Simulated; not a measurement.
# TaO2, a composed functional: a self-consistent calculation at fixed positions

Program: an electronic-structure code (development build), plane waves with its own PAW datasets. The system is an isolated atom, molecule or cluster in a periodic box.

## Input

Lengths are in Å, energies in eV and positions fractional. Keys for the starting density, mixing and convergence are left out.

```yaml
crystal:
  lattice:
    - [11.487929, 0.0, 0.0]
    - [0.0, 11.487929, 0.0]
    - [0.0, 0.0, 11.487929]
  atoms:
    - { symbol: Ta, position: [0.5, 0.5, 0.5] }
    - { symbol: O, position: [0.5, 0.5, 0.328609575] }
    - { symbol: O, position: [0.5, 0.328609575, 0.5] }
kpoints:
  mp_grid: { grid: [1, 1, 1], shift: [0.0, 0.0, 0.0] }
magnetization:
  spin_polarized: true
scf:
  occupations: { method: fermi_dirac }
hamiltonian:
  pseudopotentials: { kind: paw }
  xc:
    exchange: { pbe: { weight: 1.0, kappa: 0.864, mu: 0.1047 } }
    correlation: lda
basis:
  ecutwfc: 420
```

## Result

- Free energy: -10975.8839 eV per cell, -3658.6280 eV per atom (its zero depends on the PAW datasets)
- Energy extrapolated to zero smearing: -10975.8820 eV per cell
- Valence electrons: 25
- k-points at the start of the run: 1
- Spin: collinear
- Total spin moment of the cell: about 1.0 μB

Electrons near each atom are the smooth valence density's integral over a sphere (radii in Å: Ta 1.40, O 0.95). The spheres may overlap, only waves up to 11 Å⁻¹ are summed, and the values aren't ionic charges. The spin moments are the program's own, from other spheres that don't overlap.

| Atom | Electrons | Spin moment, μB |
|---|---|---|
| Ta 1 | 11.11 | 0.27 |
| O 2 | 5.43 | -0.09 |
| O 3 | 5.43 | -0.09 |

Long-wave Fourier components of the smooth valence density, as its integral over the cell times exp(-iG·r), in electrons:

| h k l | d, Å | Re | Im |
|---|---|---|---|
| 0 0 1 | 11.488 | -20.8 | -5.58 |
| 0 1 0 | 11.488 | -20.8 | -5.58 |
| 1 0 0 | 11.488 | -24.0 | 0.00 |
| 0 1 1 | 8.123 | 16.8 | 10.9 |
| 0 1 -1 | 8.123 | 16.7 | 0.00 |
| 1 0 1 | 8.123 | 19.9 | 5.42 |
| 1 0 -1 | 8.123 | 19.9 | -5.42 |
| 1 1 0 | 8.123 | 19.9 | 5.42 |
| 1 -1 0 | 8.123 | 19.9 | -5.42 |
| 1 1 1 | 6.633 | -16.2 | -10.6 |
| 1 1 -1 | 6.633 | -16.0 | 0.00 |
| 1 -1 1 | 6.633 | -16.0 | 0.00 |
| 1 -1 -1 | 6.633 | -16.2 | 10.6 |
| 0 0 2 | 5.744 | 12.6 | 4.92 |

This state isn't known to be the ground state.
